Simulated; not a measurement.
# Rh3V2O8, r2SCAN: a self-consistent calculation at fixed positions

Program: an electronic-structure code (development build), plane waves with its own PAW datasets. The cell is a known structure type with other elements put in, at an estimated volume. It was generated, and needn't be a real material.

## Input

Lengths are in Å, energies in eV and positions fractional. Keys for the starting density, mixing and convergence are left out.

```yaml
crystal:
  lattice:
    - [5.285863, 0.0, 0.0]
    - [2.033653, 5.053787, 0.0]
    - [0.151292, 2.469839, 6.13745]
  atoms:
    - { symbol: Rh, position: [0.0, 0.0, 0.0] }
    - { symbol: Rh, position: [0.2859, 0.21618, 0.31047] }
    - { symbol: Rh, position: [0.7141, 0.78382, 0.68953] }
    - { symbol: V, position: [0.3712, 0.3538, 0.78267] }
    - { symbol: V, position: [0.6288, 0.6462, 0.21733] }
    - { symbol: O, position: [0.8601, 0.313, 0.3408] }
    - { symbol: O, position: [0.1399, 0.687, 0.6592] }
    - { symbol: O, position: [0.31, 0.6289, 0.1652] }
    - { symbol: O, position: [0.69, 0.3711, 0.8348] }
    - { symbol: O, position: [0.2365, 0.1929, 0.0267] }
    - { symbol: O, position: [0.7635, 0.8071, 0.9733] }
    - { symbol: O, position: [0.386, 0.1686, 0.607] }
    - { symbol: O, position: [0.614, 0.8314, 0.393] }
kpoints:
  mp_grid: { grid: [4, 4, 3], shift: [0.0, 0.5, 0.5] }
magnetization:
  spin_polarized: false
scf:
  occupations: { method: gaussian, width: 0.2563 }
  lower_state_search: "off"
hamiltonian:
  pseudopotentials: { kind: paw }
  xc: r2scan
basis:
  ecutwfc: 500
```

## Result

- Free energy: -29626.3549 eV per cell, -2278.9504 eV per atom (its zero depends on the PAW datasets)
- Energy extrapolated to zero smearing: -29626.2061 eV per cell
- Valence electrons: 125
- k-points at the start of the run: 24
- Spin: not polarised

Electrons near each atom are the smooth valence density's integral over a sphere (radii in Å: Rh 1.40, V 1.40, O 0.95). The spheres may overlap, only waves up to 11 Å⁻¹ are summed, and the values aren't ionic charges.

| Atom | Electrons |
|---|---|
| Rh 1 | 16.57 |
| Rh 2 | 16.45 |
| Rh 3 | 16.45 |
| V 4 | 14.26 |
| V 5 | 14.26 |
| O 6 | 5.69 |
| O 7 | 5.69 |
| O 8 | 5.74 |
| O 9 | 5.74 |
| O 10 | 5.83 |
| O 11 | 5.83 |
| O 12 | 5.79 |
| O 13 | 5.79 |

Long-wave Fourier components of the smooth valence density, as its integral over the cell times exp(-iG·r), in electrons:

| h k l | d, Å | Re | Im |
|---|---|---|---|
| 0 0 1 | 6.137 | 10.4 | 0.00 |
| 1 0 0 | 4.864 | -10.9 | 0.00 |
| 0 1 0 | 4.688 | 4.47 | 0.00 |
| 0 1 1 | 4.658 | 0.78 | 0.00 |
| 1 1 0 | 4.324 | -20.9 | 0.00 |
| 1 0 -1 | 4.071 | 22.2 | 0.00 |
| 1 1 1 | 3.998 | -3.20 | 0.00 |
| 1 0 1 | 3.597 | 4.97 | 0.00 |
| 1 1 -1 | 3.202 | 42.1 | 0.00 |
| 0 1 -1 | 3.195 | 10.4 | 0.00 |
| 0 1 2 | 3.166 | 48.7 | 0.00 |
| 0 0 2 | 3.069 | -17.8 | 0.00 |
| 1 -1 -1 | 2.960 | 8.90 | 0.00 |
| 1 -1 0 | 2.863 | 42.7 | 0.00 |

This state isn't known to be the ground state.
